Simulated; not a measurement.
# Y2V2B2, PBE +U: a self-consistent calculation at fixed positions

Program: an electronic-structure code (development build), plane waves with its own PAW datasets. The cell is a known structure type with other elements put in, at an estimated volume. It was generated, and needn't be a real material.

## Input

Lengths are in Å, energies in eV and positions fractional. Keys for the starting density, mixing and convergence are left out.

```yaml
crystal:
  lattice:
    - [3.530203, 0.0, 0.0]
    - [1.765102, -7.666582, 0.0]
    - [0.0, 0.0, -3.420381]
  atoms:
    - { symbol: "Y", position: [0.91002, 0.17996, 0.75] }
    - { symbol: "Y", position: [0.08998, 0.82004, 0.25] }
    - { symbol: V, position: [0.30058, 0.39884, 0.25] }
    - { symbol: V, position: [0.69942, 0.60116, 0.75] }
    - { symbol: B, position: [0.4645, 0.071, 0.25] }
    - { symbol: B, position: [0.5355, 0.929, 0.75] }
kpoints:
  mp_grid: { grid: [5, 3, 5], shift: [0.5, 0.0, 0.5] }
magnetization:
  spin_polarized: false
scf:
  occupations: { method: fermi_dirac }
  lower_state_search: "off"
hamiltonian:
  pseudopotentials: { kind: paw }
  xc: pbe
  hubbard:
    projectors: all-electron-ortho-atomic
    sites: [{ species: V, l: d, u_eff: 1.35 }]
basis:
  ecutwfc: 420
```

## Result

- Free energy: -13829.6755 eV per cell, -2304.9459 eV per atom (its zero depends on the PAW datasets)
- Energy extrapolated to zero smearing: -13829.5310 eV per cell
- Valence electrons: 54
- k-points at the start of the run: 24
- Spin: not polarised

Electrons near each atom are the smooth valence density's integral over a sphere (radii in Å: Y 1.40, V 1.40, B 1.15). The spheres may overlap, only waves up to 11 Å⁻¹ are summed, and the values aren't ionic charges.

| Atom | Electrons |
|---|---|
| Y 1 | 9.23 |
| Y 2 | 9.23 |
| V 3 | 11.97 |
| V 4 | 11.97 |
| B 5 | 2.85 |
| B 6 | 2.85 |

Eigenvalues of the Hubbard occupation matrices (for one spin):

- V 3 3d: 0.32 0.36 0.37 0.38 0.49
- V 4 3d: 0.32 0.36 0.37 0.38 0.49

Long-wave Fourier components of the smooth valence density, as its integral over the cell times exp(-iG·r), in electrons:

| h k l | d, Å | Re | Im |
|---|---|---|---|
| 0 1 0 | 7.667 | -6.25 | 0.00 |
| 0 2 0 | 3.833 | -0.46 | 0.00 |
| 1 0 0 | 3.440 | 1.39 | 0.00 |
| 1 1 0 | 3.440 | 1.39 | 0.00 |
| 0 1 1 | 3.124 | -1.44 | 0.00 |
| 0 1 -1 | 3.124 | 1.44 | 0.00 |
| 1 2 0 | 2.905 | 9.88 | 0.00 |
| 1 -1 0 | 2.905 | 9.88 | 0.00 |
| 0 3 0 | 2.555 | -3.29 | 0.00 |
| 0 2 1 | 2.552 | 18.8 | 0.00 |
| 0 2 -1 | 2.552 | -18.8 | 0.00 |
| 1 0 1 | 2.426 | -17.8 | 0.00 |
| 1 0 -1 | 2.426 | 17.8 | 0.00 |
| 1 1 1 | 2.426 | 17.8 | 0.00 |

This state isn't known to be the ground state.
